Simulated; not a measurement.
# O6Cu3LuBa2, a composed functional: a self-consistent calculation at fixed positions

Program: an electronic-structure code (development build), plane waves with its own PAW datasets. The cell is disordered. It was generated, and needn't be a real material.

## Input

Lengths are in Å, energies in eV and positions fractional. Keys for the starting density, mixing and convergence are left out.

```yaml
crystal:
  lattice:
    - [5.366499, -0.389242, 0.41614]
    - [-1.161809, 5.651121, 0.945204]
    - [-0.269954, -0.87023, 6.005105]
  atoms:
    - { symbol: O, position: [0.475101, 0.347913, 0.187635] }
    - { symbol: O, position: [0.800015, 0.523351, 0.972803] }
    - { symbol: Cu, position: [0.693715, 0.940515, 0.802867] }
    - { symbol: Cu, position: [0.297895, 0.742851, 0.620659] }
    - { symbol: Lu, position: [0.803658, 0.944418, 0.3168] }
    - { symbol: Ba, position: [0.778117, 0.428116, 0.561514] }
    - { symbol: Ba, position: [0.241024, 0.681603, 0.13846] }
    - { symbol: Cu, position: [0.260725, 0.342395, 0.787796] }
    - { symbol: O, position: [0.26692, 0.111658, 0.323132] }
    - { symbol: O, position: [0.139102, 0.229443, 0.112119] }
    - { symbol: O, position: [0.041268, 0.993066, 0.953292] }
    - { symbol: O, position: [0.337012, 0.016744, 0.836144] }
kpoints:
  mp_grid: { grid: [4, 3, 3], shift: [0.0, 0.0, 0.5] }
magnetization:
  spin_polarized: false
scf:
  occupations: { method: gaussian, width: 0.1944 }
  lower_state_search: "off"
hamiltonian:
  pseudopotentials: { kind: paw }
  xc: { exchange: r2scan, correlation: pbe }
basis:
  ecutwfc: 500
```

## Result

- Free energy: -49955.3307 eV per cell, -4162.9442 eV per atom (its zero depends on the PAW datasets)
- Energy extrapolated to zero smearing: -49955.2690 eV per cell
- Valence electrons: 138
- k-points at the start of the run: 19
- Spin: not polarised

Electrons near each atom are the smooth valence density's integral over a sphere (radii in Å: O 0.95, Cu 1.40, Lu 1.40, Ba 1.40). The spheres may overlap, only waves up to 11 Å⁻¹ are summed, and the values aren't ionic charges.

| Atom | Electrons |
|---|---|
| O 1 | 5.46 |
| O 2 | 5.47 |
| Cu 3 | 18.50 |
| Cu 4 | 18.56 |
| Lu 5 | 22.75 |
| Ba 6 | 7.47 |
| Ba 7 | 7.56 |
| Cu 8 | 18.53 |
| O 9 | 5.52 |
| O 10 | 5.58 |
| O 11 | 5.57 |
| O 12 | 5.62 |

Long-wave Fourier components of the smooth valence density, as its integral over the cell times exp(-iG·r), in electrons:

| h k l | d, Å | Re | Im |
|---|---|---|---|
| 0 0 1 | 6.063 | 3.70 | 16.6 |
| 0 1 0 | 5.648 | 24.1 | 7.06 |
| 1 0 0 | 5.211 | -2.09 | -8.66 |
| 1 -1 0 | 4.439 | 15.9 | 26.7 |
| 0 1 1 | 4.223 | -3.74 | -22.2 |
| 1 0 1 | 4.057 | 22.3 | -15.9 |
| 0 1 -1 | 4.048 | 1.31 | -5.66 |
| 1 0 -1 | 3.855 | -14.5 | 10.5 |
| 1 -1 1 | 3.600 | 4.08 | -18.6 |
| 1 -1 -1 | 3.564 | 24.6 | 9.20 |
| 1 1 0 | 3.418 | -7.68 | 21.7 |
| 1 1 1 | 3.057 | -9.78 | -12.2 |
| 0 0 2 | 3.031 | -32.3 | 11.7 |
| 1 1 -1 | 2.904 | -18.3 | 10.1 |

This state isn't known to be the ground state.
